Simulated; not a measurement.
# K2Al2F8, PBE: a self-consistent calculation at fixed positions

Program: an electronic-structure code (development build), plane waves with its own PAW datasets. The cell matches entry 1000166 of the Crystallography Open Database, at 0.971 times its volume per atom.

## Input

Lengths are in Å, energies in eV and positions fractional. Keys for the starting density, mixing and convergence are left out.

```yaml
crystal:
  lattice:
    - [4.993234, 0.0, 0.0]
    - [0.0, 4.993234, 0.0]
    - [0.0, 0.0, 6.103172]
  atoms:
    - { symbol: K, position: [0.0, 0.5, 0.5] }
    - { symbol: K, position: [0.5, 0.0, 0.5] }
    - { symbol: Al, position: [0.0, 0.0, 0.0] }
    - { symbol: Al, position: [0.5, 0.5, 0.0] }
    - { symbol: F, position: [0.2989, 0.7989, 0.0] }
    - { symbol: F, position: [0.2011, 0.2989, 0.0] }
    - { symbol: F, position: [0.7011, 0.2011, 0.0] }
    - { symbol: F, position: [0.7989, 0.7011, 0.0] }
    - { symbol: F, position: [0.0, 0.0, 0.2842] }
    - { symbol: F, position: [0.5, 0.5, 0.7158] }
    - { symbol: F, position: [0.0, 0.0, 0.7158] }
    - { symbol: F, position: [0.5, 0.5, 0.2842] }
kpoints:
  mp_grid: { grid: [4, 4, 3], shift: [0.0, 0.0, 0.0] }
magnetization:
  spin_polarized: false
scf:
  occupations: { method: fermi_dirac }
  lower_state_search: "off"
hamiltonian:
  pseudopotentials: { kind: paw }
  xc: pbe
basis:
  ecutwfc: 420
```

## Result

- Free energy: -10635.0251 eV per cell, -886.2521 eV per atom (its zero depends on the PAW datasets)
- Energy extrapolated to zero smearing: -10635.0251 eV per cell
- Valence electrons: 80
- k-points at the start of the run: 12
- Spin: not polarised

Electrons near each atom are the smooth valence density's integral over a sphere (radii in Å: K 1.40, Al 1.40, F 0.96). The spheres may overlap, only waves up to 11 Å⁻¹ are summed, and the values aren't ionic charges.

| Atom | Electrons |
|---|---|
| K 1 | 7.82 |
| K 2 | 7.82 |
| Al 3 | 5.26 |
| Al 4 | 5.26 |
| F 5 | 6.84 |
| F 6 | 6.84 |
| F 7 | 6.84 |
| F 8 | 6.84 |
| F 9 | 6.79 |
| F 10 | 6.79 |
| F 11 | 6.79 |
| F 12 | 6.79 |

Long-wave Fourier components of the smooth valence density, as its integral over the cell times exp(-iG·r), in electrons:

| h k l | d, Å | Re | Im |
|---|---|---|---|
| 0 0 1 | 6.103 | 9.58 | 0.00 |
| 1 1 0 | 3.531 | 11.6 | 0.00 |
| 1 -1 0 | 3.531 | 11.6 | 0.00 |
| 1 1 1 | 3.056 | 4.33 | 0.00 |
| 1 1 -1 | 3.056 | 4.33 | 0.00 |
| 1 -1 1 | 3.056 | 4.33 | 0.00 |
| 1 -1 -1 | 3.056 | 4.33 | 0.00 |
| 0 0 2 | 3.052 | 13.0 | 0.00 |
| 0 2 0 | 2.497 | 12.3 | 0.00 |
| 2 0 0 | 2.497 | 12.3 | 0.00 |
| 0 2 1 | 2.311 | -26.5 | 0.00 |
| 0 2 -1 | 2.311 | -26.5 | 0.00 |
| 2 0 1 | 2.311 | -26.5 | 0.00 |
| 2 0 -1 | 2.311 | -26.5 | 0.00 |

This state isn't known to be the ground state.
